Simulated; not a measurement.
# O4CdSc, HSE06: a self-consistent calculation at fixed positions

Program: an electronic-structure code (development build), plane waves with its own PAW datasets. The cell is a crystal's, with a point defect. It was generated, and needn't be a real material.

## Input

Lengths are in Å, energies in eV and positions fractional. Keys for the starting density, mixing and convergence are left out.

```yaml
crystal:
  lattice:
    - [3.340688, 3.290303, 0.000931]
    - [3.373696, -3.32415, 0.00014]
    - [-0.000536, -0.000406, -3.360594]
  atoms:
    - { symbol: O, position: [0.153483, 0.15648, 0.511753] }
    - { symbol: O, position: [0.833277, 0.840042, 0.499956] }
    - { symbol: Cd, position: [0.498389, 0.493534, 0.495794] }
    - { symbol: O, position: [0.270931, 0.715591, 0.001607] }
    - { symbol: O, position: [0.725719, 0.277672, 0.997495] }
    - { symbol: Sc, position: [0.997797, 0.004304, 0.99407] }
kpoints:
  mp_grid: { grid: [2, 2, 3], shift: [0, 0, 0] }
magnetization:
  spin_polarized: false
scf:
  occupations: { method: fermi_dirac }
hamiltonian:
  pseudopotentials: { kind: paw }
  xc: hse06
basis:
  ecutwfc: 420
```

## Result

The hybrid ran on the mesh above. Its free energy and density were then corrected to a 4×4×5 mesh, by adding the change that a PBE run showed between the two meshes.

- Free energy: -12657.0319 eV per cell, -2109.5053 eV per atom (its zero depends on the PAW datasets)
- Valence electrons: 55
- k-points at the start of the run: 8
- Spin: not polarised

Electrons near each atom are the smooth valence density's integral over a sphere (radii in Å: O 0.95, Cd 1.40, Sc 1.40). The spheres may overlap, only waves up to 11 Å⁻¹ are summed, and the values aren't ionic charges.

| Atom | Electrons |
|---|---|
| O 1 | 5.59 |
| O 2 | 5.55 |
| Cd 3 | 18.67 |
| O 4 | 5.60 |
| O 5 | 5.64 |
| Sc 6 | 11.21 |

Long-wave Fourier components of the smooth valence density, as its integral over the cell times exp(-iG·r), in electrons:

| h k l | d, Å | Re | Im |
|---|---|---|---|
| 0 1 0 | 4.736 | -4.42 | -0.89 |
| 1 0 0 | 4.688 | -3.97 | 0.18 |
| 0 0 1 | 3.361 | -7.30 | 0.26 |
| 1 1 0 | 3.357 | 26.7 | 0.72 |
| 1 -1 0 | 3.307 | 21.2 | 0.23 |
| 0 1 -1 | 2.741 | 11.9 | -0.46 |
| 0 1 1 | 2.741 | 12.6 | 0.99 |
| 1 0 -1 | 2.732 | 12.6 | -0.70 |
| 1 0 1 | 2.731 | 12.9 | 0.75 |
| 1 1 -1 | 2.375 | 4.04 | -0.07 |
| 1 1 1 | 2.375 | 4.60 | -0.41 |
| 0 2 0 | 2.368 | 6.54 | 0.26 |
| 1 -1 -1 | 2.357 | -20.2 | 0.26 |
| 1 -1 1 | 2.357 | -20.2 | 0.54 |

This state isn't known to be the ground state.
